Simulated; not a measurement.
# PtF, a composed functional: a self-consistent calculation at fixed positions

Program: an electronic-structure code (development build), plane waves with its own PAW datasets. The cell is a known structure type with other elements put in, at an estimated volume, with no exact symmetry. It was generated, and needn't be a real material.

## Input

Lengths are in Å, energies in eV and positions fractional. Keys for the starting density, mixing and convergence are left out.

```yaml
crystal:
  lattice:
    - [0.00074878, 2.22135969, 2.21512511]
    - [2.22929264, 0.00403077, 2.21184213]
    - [2.23032135, 2.21910642, 0.00300206]
  atoms:
    - { symbol: Pt, position: [0.047475, 0.95063, 0.007199] }
    - { symbol: F, position: [0.467151, 0.462773, 0.581472] }
kpoints:
  mp_grid: { grid: [7, 7, 7], shift: [0.0, 0.5, 0.5] }
magnetization:
  spin_polarized: false
scf:
  occupations: { method: fermi_dirac }
  lower_state_search: "off"
hamiltonian:
  pseudopotentials: { kind: paw }
  xc: { exchange: rpw86, correlation: lda }
basis:
  ecutwfc: 420
```

## Result

- Free energy: -13511.7807 eV per cell, -6755.8903 eV per atom (its zero depends on the PAW datasets)
- Energy extrapolated to zero smearing: -13511.7476 eV per cell
- Valence electrons: 25
- k-points at the start of the run: 172
- Spin: not polarised

Electrons near each atom are the smooth valence density's integral over a sphere (radii in Å: Pt 1.40, F 0.96). The spheres may overlap, only waves up to 11 Å⁻¹ are summed, and the values aren't ionic charges.

| Atom | Electrons |
|---|---|
| Pt 1 | 17.07 |
| F 2 | 6.85 |

Long-wave Fourier components of the smooth valence density, as its integral over the cell times exp(-iG·r), in electrons:

| h k l | d, Å | Re | Im |
|---|---|---|---|
| 1 1 1 | 2.566 | 4.41 | 0.04 |
| 1 0 0 | 2.565 | 4.07 | -3.70 |
| 0 0 1 | 2.562 | 4.98 | 1.96 |
| 0 1 0 | 2.560 | 4.07 | 1.69 |
| 0 1 1 | 2.229 | 11.7 | 0.85 |
| 1 0 1 | 2.218 | 11.4 | -3.90 |
| 1 1 0 | 2.212 | 11.6 | 1.93 |
| 1 1 2 | 1.573 | 6.30 | -1.91 |
| 1 -1 0 | 1.572 | 6.09 | -2.29 |
| 1 0 -1 | 1.570 | 5.93 | 0.94 |
| 1 2 1 | 1.570 | 6.64 | 1.54 |
| 2 1 1 | 1.569 | 6.52 | -0.86 |
| 0 1 -1 | 1.564 | 5.71 | 3.29 |
| 1 2 2 | 1.343 | 0.18 | 1.30 |

This state isn't known to be the ground state.
